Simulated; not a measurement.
# Sn2Lu2Au, r2SCAN with spin-orbit coupling: a self-consistent calculation at fixed positions

Program: an electronic-structure code (development build), plane waves with its own PAW datasets. The cell is a crystal's, with a point defect. It was generated, and needn't be a real material.

## Input

Lengths are in Å, energies in eV and positions fractional. Keys for the starting density, mixing and convergence are left out.

```yaml
crystal:
  lattice:
    - [-3.49462, 6.942503, 3.584267]
    - [3.323209, 0.055816, 3.301224]
    - [3.325996, 3.360425, 0.05303]
  atoms:
    - { symbol: Sn, position: [0.017642, 0.981734, 0.040965] }
    - { symbol: Sn, position: [0.510255, 0.530275, 0.953082] }
    - { symbol: Lu, position: [0.232056, 0.702163, 0.47109] }
    - { symbol: Lu, position: [0.742459, 0.198734, 0.494358] }
    - { symbol: Au, position: [0.127232, 0.386938, 0.227374] }
kpoints:
  mp_grid: { grid: [3, 5, 5], shift: [0.5, 0.5, 0.5] }
magnetization:
  noncollinear: true
  spin_orbit: true
scf:
  occupations: { method: methfessel_paxton, width: 0.0316 }
hamiltonian:
  pseudopotentials: { kind: paw_fr }
  xc: r2scan
basis:
  ecutwfc: 500
```

## Result

- Free energy: -54634.8967 eV per cell, -10926.9793 eV per atom (its zero depends on the PAW datasets)
- Energy extrapolated to zero smearing: -54634.8966 eV per cell
- Valence electrons: 97
- k-points at the start of the run: 38
- Spin: spinor wavefunctions, with every site's spin moment under 0.01 μB

Electrons near each atom are the smooth valence density's integral over a sphere (radii in Å: Sn 1.40, Lu 1.40, Au 1.40). The spheres may overlap, only waves up to 11 Å⁻¹ are summed, and the values aren't ionic charges.

| Atom | Electrons |
|---|---|
| Sn 1 | 12.37 |
| Sn 2 | 12.21 |
| Lu 3 | 22.85 |
| Lu 4 | 22.60 |
| Au 5 | 18.08 |

Long-wave Fourier components of the smooth valence density, as its integral over the cell times exp(-iG·r), in electrons:

| h k l | d, Å | Re | Im |
|---|---|---|---|
| 1 0 0 | 8.067 | 13.8 | -13.2 |
| 2 0 0 | 4.033 | -19.3 | -24.3 |
| 0 1 1 | 4.027 | -8.54 | 7.93 |
| 1 0 1 | 4.008 | -13.2 | -18.1 |
| 0 1 0 | 3.958 | -10.3 | -6.04 |
| 1 1 1 | 3.899 | -15.1 | -6.56 |
| 0 0 1 | 3.819 | -17.4 | -17.7 |
| 1 -1 0 | 3.814 | -19.0 | 21.9 |
| 2 0 1 | 3.397 | 38.9 | 5.52 |
| 1 -1 -1 | 3.366 | 39.2 | -12.3 |
| 1 1 0 | 3.341 | 38.2 | 12.8 |
| 2 1 1 | 3.153 | 3.93 | 3.75 |
| 2 -1 0 | 3.094 | 4.95 | 6.15 |
| 1 0 -1 | 3.077 | 11.5 | 11.3 |

This state isn't known to be the ground state.
